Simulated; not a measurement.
# Cd2O4H2, BLYP: a self-consistent calculation at fixed positions

Program: an electronic-structure code (development build), plane waves with its own PAW datasets. The cell is a known structure type with other elements put in, at an estimated volume. It was generated, and needn't be a real material.

## Input

Lengths are in Å, energies in eV and positions fractional. Keys for the starting density, mixing and convergence are left out.

```yaml
crystal:
  lattice:
    - [-4.325622, 0.0, 0.0]
    - [0.0, 0.0, 3.42026]
    - [0.0, 6.991413, 1.71013]
  atoms:
    - { symbol: Cd, position: [0.75, 0.322, 0.356] }
    - { symbol: Cd, position: [0.25, 0.678, 0.644] }
    - { symbol: O, position: [0.75, 0.718, 0.564] }
    - { symbol: O, position: [0.25, 0.282, 0.436] }
    - { symbol: O, position: [0.75, 0.925, 0.15] }
    - { symbol: O, position: [0.25, 0.075, 0.85] }
    - { symbol: H, position: [0.0, 0.0, 0.0] }
    - { symbol: H, position: [0.5, 0.0, 0.0] }
kpoints:
  mp_grid: { grid: [4, 5, 3], shift: [0.5, 0.0, 0.5] }
magnetization:
  spin_polarized: false
scf:
  occupations: { method: fermi_dirac }
  lower_state_search: "off"
hamiltonian:
  pseudopotentials: { kind: paw }
  xc: blyp
basis:
  ecutwfc: 420
```

## Result

- Free energy: -18842.7137 eV per cell, -2355.3392 eV per atom (its zero depends on the PAW datasets)
- Energy extrapolated to zero smearing: -18842.6058 eV per cell
- Valence electrons: 66
- k-points at the start of the run: 16
- Spin: not polarised

Electrons near each atom are the smooth valence density's integral over a sphere (radii in Å: Cd 1.40, O 0.95, H 0.66). The spheres may overlap, only waves up to 11 Å⁻¹ are summed, and the values aren't ionic charges.

| Atom | Electrons |
|---|---|
| Cd 1 | 18.80 |
| Cd 2 | 18.80 |
| O 3 | 5.52 |
| O 4 | 5.52 |
| O 5 | 5.51 |
| O 6 | 5.51 |
| H 7 | 0.48 |
| H 8 | 0.48 |

Long-wave Fourier components of the smooth valence density, as its integral over the cell times exp(-iG·r), in electrons:

| h k l | d, Å | Re | Im |
|---|---|---|---|
| 0 0 1 | 6.991 | -24.6 | 0.00 |
| 1 0 1 | 3.679 | 27.8 | 0.00 |
| 1 0 -1 | 3.679 | -27.8 | 0.00 |
| 0 0 2 | 3.496 | -2.07 | 0.00 |
| 0 1 0 | 3.322 | -4.83 | 0.00 |
| 0 1 1 | 3.322 | -4.83 | 0.00 |
| 0 1 2 | 2.757 | 31.7 | 0.00 |
| 0 1 -1 | 2.757 | 31.7 | 0.00 |
| 1 0 2 | 2.719 | -10.5 | 0.00 |
| 1 0 -2 | 2.719 | 10.5 | 0.00 |
| 1 1 0 | 2.635 | 10.4 | 0.00 |
| 1 1 1 | 2.635 | -10.4 | 0.00 |
| 1 -1 0 | 2.635 | -10.4 | 0.00 |
| 1 -1 -1 | 2.635 | 10.4 | 0.00 |

This state isn't known to be the ground state.
